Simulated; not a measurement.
# Te16Au4Ag4As, a composed functional: a self-consistent calculation at fixed positions

Program: an electronic-structure code (development build), plane waves with its own PAW datasets. The cell is a crystal's, with a point defect. It was generated, and needn't be a real material.

## Input

Lengths are in Å, energies in eV and positions fractional. Keys for the starting density, mixing and convergence are left out.

```yaml
crystal:
  lattice:
    - [-3.069847, -0.046097, 8.22179]
    - [-0.031311, 9.027754, -0.06152]
    - [-9.121724, 0.031241, -0.069472]
  atoms:
    - { symbol: Te, position: [0.997941, 0.013864, 0.698811] }
    - { symbol: Te, position: [0.999819, 0.51486, 0.701335] }
    - { symbol: Te, position: [0.496987, 0.020362, 0.807849] }
    - { symbol: Te, position: [0.500435, 0.514565, 0.806791] }
    - { symbol: Te, position: [4.9e-05, 0.481938, 0.30157] }
    - { symbol: Te, position: [0.998532, 0.986449, 0.299576] }
    - { symbol: Te, position: [0.498173, 0.48465, 0.203867] }
    - { symbol: Te, position: [0.497829, 0.993574, 0.199377] }
    - { symbol: Au, position: [0.999338, 0.997351, 0.99711] }
    - { symbol: Au, position: [0.002944, 0.505821, 0.991572] }
    - { symbol: Au, position: [0.50432, 0.998765, 0.506507] }
    - { symbol: Au, position: [0.511004, 0.498574, 0.499711] }
    - { symbol: Ag, position: [0.248423, 0.224865, 0.250168] }
    - { symbol: Ag, position: [0.250035, 0.712881, 0.253496] }
    - { symbol: Ag, position: [0.750858, 0.283452, 0.747167] }
    - { symbol: Ag, position: [0.747243, 0.784071, 0.753703] }
    - { symbol: Te, position: [0.237648, 0.212558, 0.954499] }
    - { symbol: Te, position: [0.232105, 0.719663, 0.960443] }
    - { symbol: Te, position: [0.266837, 0.206319, 0.543029] }
    - { symbol: Te, position: [0.265591, 0.714377, 0.543678] }
    - { symbol: Te, position: [0.76758, 0.286769, 0.037196] }
    - { symbol: Te, position: [0.75813, 0.781588, 0.042731] }
    - { symbol: Te, position: [0.734455, 0.282735, 0.457864] }
    - { symbol: Te, position: [0.744346, 0.789334, 0.455869] }
    - { symbol: As, position: [0.173096, 0.365293, 0.778017] }
kpoints:
  mp_grid: { grid: [3, 2, 2], shift: [0.5, 0.0, 0.5] }
magnetization:
  spin_polarized: false
scf:
  occupations: { method: gaussian, width: 0.0273 }
  lower_state_search: "off"
hamiltonian:
  pseudopotentials: { kind: paw }
  xc: { exchange: r2scan, correlation: pbe }
basis:
  ecutwfc: 500
```

## Result

- Free energy: -199830.8852 eV per cell, -7993.2354 eV per atom (its zero depends on the PAW datasets)
- Energy extrapolated to zero smearing: -199830.8813 eV per cell
- Valence electrons: 423
- k-points at the start of the run: 6
- Spin: not polarised

Electrons near each atom are the smooth valence density's integral over a sphere (radii in Å: Te 1.40, Au 1.40, Ag 1.40, As 1.40). The spheres may overlap, only waves up to 11 Å⁻¹ are summed, and the values aren't ionic charges.

| Atom | Electrons |
|---|---|
| Te 1 | 14.04 |
| Te 2 | 14.24 |
| Te 3 | 14.05 |
| Te 4 | 14.01 |
| Te 5 | 14.03 |
| Te 6 | 14.03 |
| Te 7 | 14.01 |
| Te 8 | 13.99 |
| Au 9 | 17.84 |
| Au 10 | 18.02 |
| Au 11 | 17.83 |
| Au 12 | 17.83 |
| Ag 13 | 18.05 |
| Ag 14 | 18.05 |
| Ag 15 | 18.08 |
| Ag 16 | 18.07 |
| Te 17 | 14.25 |
| Te 18 | 14.05 |
| Te 19 | 14.17 |
| Te 20 | 14.05 |
| Te 21 | 14.04 |
| Te 22 | 14.04 |
| Te 23 | 14.06 |
| Te 24 | 14.05 |
| As 25 | 14.81 |

Long-wave Fourier components of the smooth valence density, as its integral over the cell times exp(-iG·r), in electrons:

| h k l | d, Å | Re | Im |
|---|---|---|---|
| 0 1 0 | 9.027 | -9.06 | -11.3 |
| 0 0 1 | 8.569 | 3.24 | 15.8 |
| 1 0 0 | 8.244 | 6.67 | -11.1 |
| 1 0 1 | 7.327 | 15.0 | 3.10 |
| 0 1 1 | 6.250 | 7.86 | -7.66 |
| 0 1 -1 | 6.181 | -11.7 | 6.63 |
| 1 -1 0 | 6.129 | 4.54 | 10.4 |
| 1 1 0 | 6.047 | -13.0 | 4.97 |
| 1 -1 1 | 5.696 | -8.93 | 4.58 |
| 1 1 1 | 5.682 | -5.28 | -12.6 |
| 1 0 -1 | 5.128 | 67.2 | -9.77 |
| 0 2 0 | 4.513 | 9.81 | 10.7 |
| 1 -1 -1 | 4.488 | 10.6 | -0.55 |
| 1 0 2 | 4.482 | -2.83 | 16.2 |

This state isn't known to be the ground state.
